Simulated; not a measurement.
# Sb3CuHf2, LDA +U with spin-orbit coupling: a self-consistent calculation at fixed positions

Program: an electronic-structure code (development build), plane waves with its own PAW datasets. The cell is strained, with displaced atoms. It was generated, and needn't be a real material.

## Input

Lengths are in Å, energies in eV and positions fractional. Keys for the starting density, mixing and convergence are left out.

```yaml
crystal:
  lattice:
    - [3.940063, -0.005006, 0.008936]
    - [-0.005006, 3.936752, 0.013871]
    - [0.019585, 0.030401, 8.622192]
  atoms:
    - { symbol: Sb, position: [0.48919, 0.480971, 0.006303] }
    - { symbol: Cu, position: [0.020164, 0.995298, 0.001082] }
    - { symbol: Hf, position: [0.992636, 0.495866, 0.73325] }
    - { symbol: Hf, position: [0.495541, 0.996285, 0.272802] }
    - { symbol: Sb, position: [0.010958, 0.500336, 0.378464] }
    - { symbol: Sb, position: [0.522874, 0.976137, 0.625071] }
kpoints:
  mp_grid: { grid: [5, 5, 2], shift: [0.5, 0.5, 0.0] }
magnetization:
  noncollinear: true
  spin_orbit: true
scf:
  occupations: { method: fermi_dirac, width: 0.0326 }
hamiltonian:
  pseudopotentials: { kind: paw_fr }
  xc: lda
  hubbard:
    projectors: all-electron-ortho-atomic
    sites: [{ species: Hf, l: d, u_eff: 2.32 }]
basis:
  ecutwfc: 420
```

## Result

- Free energy: -56556.8889 eV per cell, -9426.1482 eV per atom (its zero depends on the PAW datasets)
- Energy extrapolated to zero smearing: -56556.8826 eV per cell
- Valence electrons: 116
- k-points at the start of the run: 26
- Spin: spinor wavefunctions, with every site's spin moment under 0.01 μB

Electrons near each atom are the smooth valence density's integral over a sphere (radii in Å: Sb 1.40, Cu 1.40, Hf 1.40). The spheres may overlap, only waves up to 11 Å⁻¹ are summed, and the values aren't ionic charges.

| Atom | Electrons |
|---|---|
| Sb 1 | 13.25 |
| Cu 2 | 18.49 |
| Hf 3 | 23.89 |
| Hf 4 | 23.91 |
| Sb 5 | 13.32 |
| Sb 6 | 13.32 |

Eigenvalues of the Hubbard occupation matrices (spin and orbital together):

- Hf 3 5d: 0.23 0.23 0.27 0.27 0.30 0.30 0.35 0.35 0.41 0.41
- Hf 4 5d: 0.23 0.23 0.27 0.27 0.31 0.31 0.36 0.36 0.41 0.41

Long-wave Fourier components of the smooth valence density, as its integral over the cell times exp(-iG·r), in electrons:

| h k l | d, Å | Re | Im |
|---|---|---|---|
| 0 0 1 | 8.622 | 6.25 | -0.34 |
| 0 0 2 | 4.311 | -12.2 | 0.41 |
| 1 0 0 | 3.940 | 5.26 | -1.60 |
| 0 1 0 | 3.937 | 5.26 | 0.78 |
| 0 1 1 | 3.591 | 4.88 | -25.5 |
| 1 0 1 | 3.590 | 2.89 | 21.0 |
| 1 0 -1 | 3.577 | 8.88 | -27.4 |
| 0 1 -1 | 3.571 | 5.25 | 21.7 |
| 0 1 2 | 2.917 | 6.73 | -9.01 |
| 1 0 2 | 2.915 | 7.84 | 6.65 |
| 1 0 -2 | 2.902 | 3.65 | -12.1 |
| 0 1 -2 | 2.897 | 4.75 | 7.80 |
| 0 0 3 | 2.874 | 46.8 | -2.40 |
| 1 -1 0 | 2.788 | -27.0 | -0.09 |

This state isn't known to be the ground state.
